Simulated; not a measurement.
# SeCs2Cl6, PBEsol: a self-consistent calculation at fixed positions

Program: an electronic-structure code (development build), plane waves with its own PAW datasets. The cell is strained, with displaced atoms. It was generated, and needn't be a real material.

## Input

Lengths are in Å, energies in eV and positions fractional. Keys for the starting density, mixing and convergence are left out.

```yaml
crystal:
  lattice:
    - [0.00638, 4.94212, 5.10507]
    - [5.039421, -0.147915, 5.259365]
    - [5.015811, 5.072806, -0.124305]
  atoms:
    - { symbol: Se, position: [0.996417, 0.993036, 0.997262] }
    - { symbol: Cs, position: [0.248455, 0.253345, 0.245625] }
    - { symbol: Cs, position: [0.746649, 0.750965, 0.746293] }
    - { symbol: Cl, position: [0.75818, 0.244864, 0.240591] }
    - { symbol: Cl, position: [0.221462, 0.766869, 0.24131] }
    - { symbol: Cl, position: [0.233305, 0.76569, 0.761318] }
    - { symbol: Cl, position: [0.762674, 0.240314, 0.753817] }
    - { symbol: Cl, position: [0.231692, 0.242567, 0.759745] }
    - { symbol: Cl, position: [0.75348, 0.765496, 0.236379] }
kpoints:
  mp_grid: { grid: [3, 3, 3], shift: [0.5, 0.0, 0.0] }
magnetization:
  spin_polarized: false
scf:
  occupations: { method: fermi_dirac }
  lower_state_search: "off"
hamiltonian:
  pseudopotentials: { kind: paw }
  xc: pbesol
basis:
  ecutwfc: 420
```

## Result

- Free energy: -22971.2827 eV per cell, -2552.3647 eV per atom (its zero depends on the PAW datasets)
- Energy extrapolated to zero smearing: -22971.2827 eV per cell
- Valence electrons: 76
- k-points at the start of the run: 14
- Spin: not polarised

Electrons near each atom are the smooth valence density's integral over a sphere (radii in Å: Se 1.40, Cs 1.40, Cl 1.28). The spheres may overlap, only waves up to 11 Å⁻¹ are summed, and the values aren't ionic charges.

| Atom | Electrons |
|---|---|
| Se 1 | 14.79 |
| Cs 2 | 6.68 |
| Cs 3 | 6.68 |
| Cl 4 | 6.15 |
| Cl 5 | 6.16 |
| Cl 6 | 6.18 |
| Cl 7 | 6.15 |
| Cl 8 | 6.13 |
| Cl 9 | 6.14 |

Long-wave Fourier components of the smooth valence density, as the integral over the cell of the density times exp(-iG·r), in electrons:

| h k l | d, Å | Re | Im |
|---|---|---|---|
| 0 1 0 | 6.027 | 16.6 | 0.43 |
| 0 0 1 | 5.990 | 16.2 | 0.23 |
| 1 1 1 | 5.804 | 16.4 | 1.14 |
| 1 0 0 | 5.795 | 17.1 | 0.50 |
| 1 1 0 | 5.239 | 12.8 | 0.87 |
| 1 0 1 | 5.076 | 12.8 | 0.22 |
| 0 1 1 | 5.024 | 12.7 | 0.89 |
| 0 1 -1 | 3.748 | 11.6 | 0.41 |
| 1 2 1 | 3.636 | 11.2 | 2.11 |
| 1 0 -1 | 3.616 | 11.3 | -0.30 |
| 1 -1 0 | 3.576 | 11.4 | -0.52 |
| 1 1 2 | 3.565 | 11.1 | 1.65 |
| 2 1 1 | 3.551 | 11.3 | 0.24 |
| 1 2 0 | 3.192 | 10.1 | 1.18 |

This state isn't known to be the ground state.
